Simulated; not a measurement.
# Rb2MoCl6, PBE: a self-consistent calculation at fixed positions

Program: an electronic-structure code (development build), plane waves with its own PAW datasets. The cell is a known structure type with other elements put in, at an estimated volume. It was generated, and needn't be a real material.

## Input

Lengths are in Å, energies in eV and positions fractional. Keys for the starting density, mixing and convergence are left out.

```yaml
crystal:
  lattice:
    - [0.0, 4.993763, 4.993763]
    - [4.993763, 0.0, 4.993763]
    - [4.993763, 4.993763, 0.0]
  atoms:
    - { symbol: Rb, position: [0.25, 0.25, 0.25] }
    - { symbol: Rb, position: [0.75, 0.75, 0.75] }
    - { symbol: Mo, position: [0.0, 0.0, 0.0] }
    - { symbol: Cl, position: [0.2306, 0.7694, 0.2306] }
    - { symbol: Cl, position: [0.2306, 0.7694, 0.7694] }
    - { symbol: Cl, position: [0.7694, 0.2306, 0.7694] }
    - { symbol: Cl, position: [0.7694, 0.2306, 0.2306] }
    - { symbol: Cl, position: [0.2306, 0.2306, 0.7694] }
    - { symbol: Cl, position: [0.7694, 0.7694, 0.2306] }
kpoints:
  mp_grid: { grid: [3, 3, 3], shift: [0.0, 0.0, 0.0] }
magnetization:
  spin_polarized: false
scf:
  occupations: { method: cold, width: 0.0156 }
  lower_state_search: "off"
hamiltonian:
  pseudopotentials: { kind: paw }
  xc: pbe
basis:
  ecutwfc: 420
```

## Result

- Free energy: -17979.7935 eV per cell, -1997.7548 eV per atom (its zero depends on the PAW datasets)
- Energy extrapolated to zero smearing: -17979.7934 eV per cell
- Valence electrons: 74
- k-points at the start of the run: 4
- Spin: not polarised

Electrons near each atom are the smooth valence density's integral over a sphere (radii in Å: Rb 1.40, Mo 1.40, Cl 1.28). The spheres may overlap, only waves up to 11 Å⁻¹ are summed, and the values aren't ionic charges.

| Atom | Electrons |
|---|---|
| Rb 1 | 7.44 |
| Rb 2 | 7.44 |
| Mo 3 | 12.95 |
| Cl 4 | 6.29 |
| Cl 5 | 6.29 |
| Cl 6 | 6.29 |
| Cl 7 | 6.29 |
| Cl 8 | 6.29 |
| Cl 9 | 6.29 |

Long-wave Fourier components of the smooth valence density, as its integral over the cell times exp(-iG·r), in electrons:

| h k l | d, Å | Re | Im |
|---|---|---|---|
| 0 0 1 | 5.766 | 15.8 | 0.00 |
| 0 1 0 | 5.766 | 15.8 | 0.00 |
| 1 0 0 | 5.766 | 15.8 | 0.00 |
| 1 1 1 | 5.766 | 15.8 | 0.00 |
| 0 1 1 | 4.994 | 9.28 | 0.00 |
| 1 0 1 | 4.994 | 9.28 | 0.00 |
| 1 1 0 | 4.994 | 9.28 | 0.00 |
| 0 1 -1 | 3.531 | 10.7 | 0.00 |
| 1 0 -1 | 3.531 | 10.7 | 0.00 |
| 1 1 2 | 3.531 | 10.7 | 0.00 |
| 1 2 1 | 3.531 | 10.7 | 0.00 |
| 1 -1 0 | 3.531 | 10.7 | 0.00 |
| 2 1 1 | 3.531 | 10.7 | 0.00 |
| 0 1 2 | 3.011 | 6.81 | 0.00 |

This state isn't known to be the ground state.
